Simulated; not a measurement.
# Ga2P2, BLYP: a self-consistent calculation at fixed positions

Program: an electronic-structure code (development build), plane waves with its own PAW datasets. The cell is strained, with displaced atoms. It was generated, and needn't be a real material.

## Input

Lengths are in Å, energies in eV and positions fractional. Keys for the starting density, mixing and convergence are left out.

```yaml
crystal:
  lattice:
    - [-2.631535, 5.423969, 2.573725]
    - [2.73083, 0.008111, 2.656796]
    - [2.687063, 2.713809, 0.051878]
  atoms:
    - { symbol: Ga, position: [0.004328, 0.006648, 0.037229] }
    - { symbol: Ga, position: [0.517736, 0.486173, 0.987673] }
    - { symbol: P, position: [0.128745, 0.396972, 0.21682] }
    - { symbol: P, position: [0.622961, 0.874517, 0.230812] }
kpoints:
  mp_grid: { grid: [3, 6, 6], shift: [0.0, 0.5, 0.5] }
magnetization:
  spin_polarized: false
scf:
  occupations: { method: gaussian, width: 0.0674 }
  lower_state_search: "off"
hamiltonian:
  pseudopotentials: { kind: paw }
  xc: blyp
basis:
  ecutwfc: 420
```

## Result

- Free energy: -9106.1911 eV per cell, -2276.5478 eV per atom (its zero depends on the PAW datasets)
- Energy extrapolated to zero smearing: -9106.1911 eV per cell
- Valence electrons: 36
- k-points at the start of the run: 54
- Spin: not polarised

Electrons near each atom are the smooth valence density's integral over a sphere (radii in Å: Ga 1.40, P 1.39). The spheres may overlap, only waves up to 11 Å⁻¹ are summed, and the values aren't ionic charges.

| Atom | Electrons |
|---|---|
| Ga 1 | 12.49 |
| Ga 2 | 12.51 |
| P 3 | 4.84 |
| P 4 | 4.86 |

Long-wave Fourier components of the smooth valence density, as its integral over the cell times exp(-iG·r), in electrons:

| h k l | d, Å | Re | Im |
|---|---|---|---|
| 1 0 0 | 6.089 | -0.01 | 0.85 |
| 0 1 1 | 3.266 | -0.17 | -4.03 |
| 1 0 1 | 3.242 | -0.21 | -2.16 |
| 0 1 0 | 3.191 | -0.16 | -0.99 |
| 1 1 1 | 3.123 | 17.8 | 1.82 |
| 1 -1 0 | 3.110 | 18.1 | 2.37 |
| 2 0 0 | 3.045 | 18.1 | -6.36 |
| 0 0 1 | 3.041 | 18.7 | -5.16 |
| 2 0 1 | 2.711 | 13.9 | -4.10 |
| 1 -1 -1 | 2.683 | 13.7 | 0.06 |
| 1 1 0 | 2.609 | 14.2 | -0.60 |
| 2 -1 0 | 2.481 | 0.31 | 2.43 |
| 2 1 1 | 2.460 | -0.35 | -2.23 |
| 1 0 -1 | 2.390 | 0.01 | 3.03 |

This state isn't known to be the ground state.
